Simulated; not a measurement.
# CrAsO4, PBE0: a self-consistent calculation at fixed positions

Program: an electronic-structure code (development build), plane waves with its own PAW datasets. The cell is a known structure type with other elements put in, at an estimated volume. It was generated, and needn't be a real material.

## Input

Lengths are in Å, energies in eV and positions fractional. Keys for the starting density, mixing and convergence are left out.

```yaml
crystal:
  lattice:
    - [-2.441342, 2.441342, 3.308268]
    - [2.441342, -2.441342, 3.308268]
    - [2.441342, 2.441342, -3.308268]
  atoms:
    - { symbol: Cr, position: [0.0, 0.0, 0.0], spin: 3.0 }
    - { symbol: As, position: [0.25, 0.75, 0.5], spin: 0.0 }
    - { symbol: O, position: [0.389, 0.35, 0.503], spin: 0.0 }
    - { symbol: O, position: [0.65, 0.153, 0.039], spin: 0.0 }
    - { symbol: O, position: [0.847, 0.886, 0.497], spin: 0.0 }
    - { symbol: O, position: [0.114, 0.611, 0.961], spin: 0.0 }
kpoints:
  mp_grid: { grid: [5, 5, 5], shift: [0, 0, 0] }
magnetization:
  spin_polarized: true
scf:
  occupations: { method: fermi_dirac, width: 0.0583 }
hamiltonian:
  pseudopotentials: { kind: paw }
  xc: pbe0
basis:
  ecutwfc: 420
```

## Result

- Free energy: -10496.5289 eV per cell, -1749.4215 eV per atom (its zero depends on the PAW datasets)
- Energy extrapolated to zero smearing: -10496.5289 eV per cell
- Valence electrons: 53
- k-points at the start of the run: 21
- Spin: collinear
- Total spin moment of the cell: about 1.0 μB

Electrons near each atom are the smooth valence density's integral over a sphere (radii in Å: Cr 1.40, As 1.40, O 0.95). The spheres may overlap, only waves up to 11 Å⁻¹ are summed, and the values aren't ionic charges. The spin moments are the program's own, from other spheres that don't overlap.

| Atom | Electrons | Spin moment, μB |
|---|---|---|
| Cr 1 | 13.91 | 1.90 |
| As 2 | 13.93 | -0.04 |
| O 3 | 5.54 | -0.31 |
| O 4 | 5.54 | -0.31 |
| O 5 | 5.54 | -0.31 |
| O 6 | 5.54 | -0.31 |

Long-wave Fourier components of the smooth valence density, as its integral over the cell times exp(-iG·r), in electrons:

| h k l | d, Å | Re | Im |
|---|---|---|---|
| 0 1 0 | 3.929 | 10.4 | 9.55 |
| 0 1 -1 | 3.929 | 10.4 | -9.55 |
| 1 0 0 | 3.929 | 10.4 | -9.55 |
| 1 0 -1 | 3.929 | 10.4 | 9.55 |
| 0 0 1 | 3.453 | -0.98 | 0.00 |
| 1 -1 0 | 3.453 | -0.98 | 0.00 |
| 1 1 -1 | 3.308 | 0.99 | 0.00 |
| 1 -1 1 | 2.441 | 1.80 | 0.00 |
| 1 -1 -1 | 2.441 | 1.80 | 0.00 |
| 0 2 -1 | 2.389 | 16.2 | -14.5 |
| 1 1 0 | 2.389 | 16.2 | 14.5 |
| 1 1 -2 | 2.389 | 16.2 | 14.5 |
| 2 0 -1 | 2.389 | 16.2 | -14.5 |
| 0 1 1 | 2.074 | 4.79 | -8.45 |

This state isn't known to be the ground state. A hybrid can settle in a wrong state on a partly filled d or f shell, so these values are doubtful.
